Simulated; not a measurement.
# Br4Be2, r2SCAN: a self-consistent calculation at fixed positions

Program: an electronic-structure code (development build), plane waves with its own PAW datasets. The cell is strained, with displaced atoms. It was generated, and needn't be a real material.

## Input

Lengths are in Å, energies in eV and positions fractional. Keys for the starting density, mixing and convergence are left out.

```yaml
crystal:
  lattice:
    - [0.081573, 0.118382, 5.336973]
    - [5.767463, -0.146604, 0.081956]
    - [2.705989, 5.025339, -2.516399]
  atoms:
    - { symbol: Br, position: [0.152696, 0.080368, 0.214287] }
    - { symbol: Br, position: [0.871337, 0.904306, 0.750752] }
    - { symbol: Br, position: [0.431648, 0.336209, 0.810026] }
    - { symbol: Br, position: [0.600396, 0.716402, 0.186562] }
    - { symbol: Be, position: [0.245314, 0.035076, 0.007064] }
    - { symbol: Be, position: [0.761672, 0.03621, 0.993425] }
kpoints:
  mp_grid: { grid: [4, 4, 4], shift: [0.0, 0.5, 0.0] }
magnetization:
  spin_polarized: false
scf:
  occupations: { method: methfessel_paxton, width: 0.0386 }
  lower_state_search: "off"
hamiltonian:
  pseudopotentials: { kind: paw }
  xc: r2scan
basis:
  ecutwfc: 500
```

## Result

- Free energy: -11362.5286 eV per cell, -1893.7548 eV per atom (its zero depends on the PAW datasets)
- Energy extrapolated to zero smearing: -11362.5286 eV per cell
- Valence electrons: 32
- k-points at the start of the run: 32
- Spin: not polarised

Electrons near each atom are the smooth valence density's integral over a sphere (radii in Å: Br 1.40, Be 1.31). The spheres may overlap, only waves up to 11 Å⁻¹ are summed, and the values aren't ionic charges.

| Atom | Electrons |
|---|---|
| Br 1 | 6.50 |
| Br 2 | 6.17 |
| Br 3 | 6.27 |
| Br 4 | 6.24 |
| Be 5 | 3.09 |
| Be 6 | 2.53 |

Long-wave Fourier components of the smooth valence density, as its integral over the cell times exp(-iG·r), in electrons:

| h k l | d, Å | Re | Im |
|---|---|---|---|
| 0 0 1 | 5.149 | 7.56 | 0.21 |
| 0 1 0 | 5.144 | 7.40 | 0.59 |
| 0 1 1 | 4.917 | 5.23 | -2.20 |
| 1 0 0 | 4.824 | -2.18 | 0.44 |
| 1 0 -1 | 4.650 | 0.55 | -0.72 |
| 1 1 0 | 3.975 | -0.05 | 0.30 |
| 1 -1 -1 | 3.853 | 1.36 | -0.97 |
| 1 -1 0 | 3.190 | 11.1 | -0.44 |
| 1 1 -1 | 3.151 | 11.5 | -2.40 |
| 1 1 1 | 3.142 | -12.0 | 1.01 |
| 0 1 -1 | 3.020 | -1.11 | 0.60 |
| 1 -1 -2 | 2.989 | -9.96 | 1.43 |
| 1 0 1 | 2.947 | -3.14 | -0.31 |
| 0 1 2 | 2.882 | 0.65 | -2.40 |

This state isn't known to be the ground state.
